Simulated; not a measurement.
# Sb4Cl4Sn4, r2SCAN: a self-consistent calculation at fixed positions

Program: an electronic-structure code (development build), plane waves with its own PAW datasets. The cell is a known structure type with other elements put in, then strained and with its atoms displaced. It was generated, and needn't be a real material.

## Input

Lengths are in Å, energies in eV and positions fractional. Keys for the starting density, mixing and convergence are left out.

```yaml
crystal:
  lattice:
    - [6.470101, 0.128135, 0.01032]
    - [0.091301, 4.685013, 0.026683]
    - [0.017075, 0.061961, 10.841612]
  atoms:
    - { symbol: Sb, position: [0.405045, 0.244419, 0.507803] }
    - { symbol: Sb, position: [0.086391, 0.747971, 0.015812] }
    - { symbol: Sb, position: [0.88109, 0.262834, 0.980546] }
    - { symbol: Sb, position: [0.604449, 0.724453, 0.46982] }
    - { symbol: Cl, position: [0.41738, 0.254817, 0.875461] }
    - { symbol: Cl, position: [0.100176, 0.775003, 0.371961] }
    - { symbol: Cl, position: [0.889033, 0.248779, 0.63211] }
    - { symbol: Cl, position: [0.604023, 0.752043, 0.14396] }
    - { symbol: Sn, position: [0.220388, 0.2269, 0.08225] }
    - { symbol: Sn, position: [0.270338, 0.769348, 0.589628] }
    - { symbol: Sn, position: [0.689004, 0.271323, 0.401219] }
    - { symbol: Sn, position: [0.78765, 0.736429, 0.905952] }
kpoints:
  mp_grid: { grid: [3, 4, 2], shift: [0.0, 0.5, 0.5] }
magnetization:
  spin_polarized: false
scf:
  occupations: { method: fermi_dirac }
  lower_state_search: "off"
hamiltonian:
  pseudopotentials: { kind: paw }
  xc: r2scan
basis:
  ecutwfc: 500
```

## Result

- Free energy: -54471.0956 eV per cell, -4539.2580 eV per atom (its zero depends on the PAW datasets)
- Energy extrapolated to zero smearing: -54471.0001 eV per cell
- Valence electrons: 144
- k-points at the start of the run: 12
- Spin: not polarised

Electrons near each atom are the smooth valence density's integral over a sphere (radii in Å: Sb 1.40, Cl 1.28, Sn 1.40). The spheres may overlap, only waves up to 11 Å⁻¹ are summed, and the values aren't ionic charges.

| Atom | Electrons |
|---|---|
| Sb 1 | 13.80 |
| Sb 2 | 13.69 |
| Sb 3 | 13.60 |
| Sb 4 | 13.63 |
| Cl 5 | 6.22 |
| Cl 6 | 6.21 |
| Cl 7 | 6.19 |
| Cl 8 | 6.19 |
| Sn 9 | 12.51 |
| Sn 10 | 12.42 |
| Sn 11 | 12.93 |
| Sn 12 | 12.71 |

Long-wave Fourier components of the smooth valence density, as its integral over the cell times exp(-iG·r), in electrons:

| h k l | d, Å | Re | Im |
|---|---|---|---|
| 0 0 1 | 10.841 | 0.35 | -1.89 |
| 1 0 0 | 6.466 | -1.89 | 2.89 |
| 1 0 1 | 5.560 | 36.0 | 5.54 |
| 1 0 -1 | 5.547 | 35.6 | -1.68 |
| 0 0 2 | 5.420 | 64.5 | 5.33 |
| 0 1 0 | 4.682 | -1.26 | -0.12 |
| 0 1 1 | 4.316 | -1.94 | -0.88 |
| 0 1 -1 | 4.281 | 2.60 | -0.49 |
| 1 0 2 | 4.160 | -29.8 | -6.07 |
| 1 0 -2 | 4.148 | 30.6 | 2.59 |
| 1 1 0 | 3.865 | 1.92 | -1.50 |
| 1 -1 0 | 3.724 | 0.84 | -11.5 |
| 1 1 1 | 3.653 | -16.3 | 0.90 |
| 1 1 -1 | 3.628 | -14.9 | 0.50 |

This state isn't known to be the ground state.
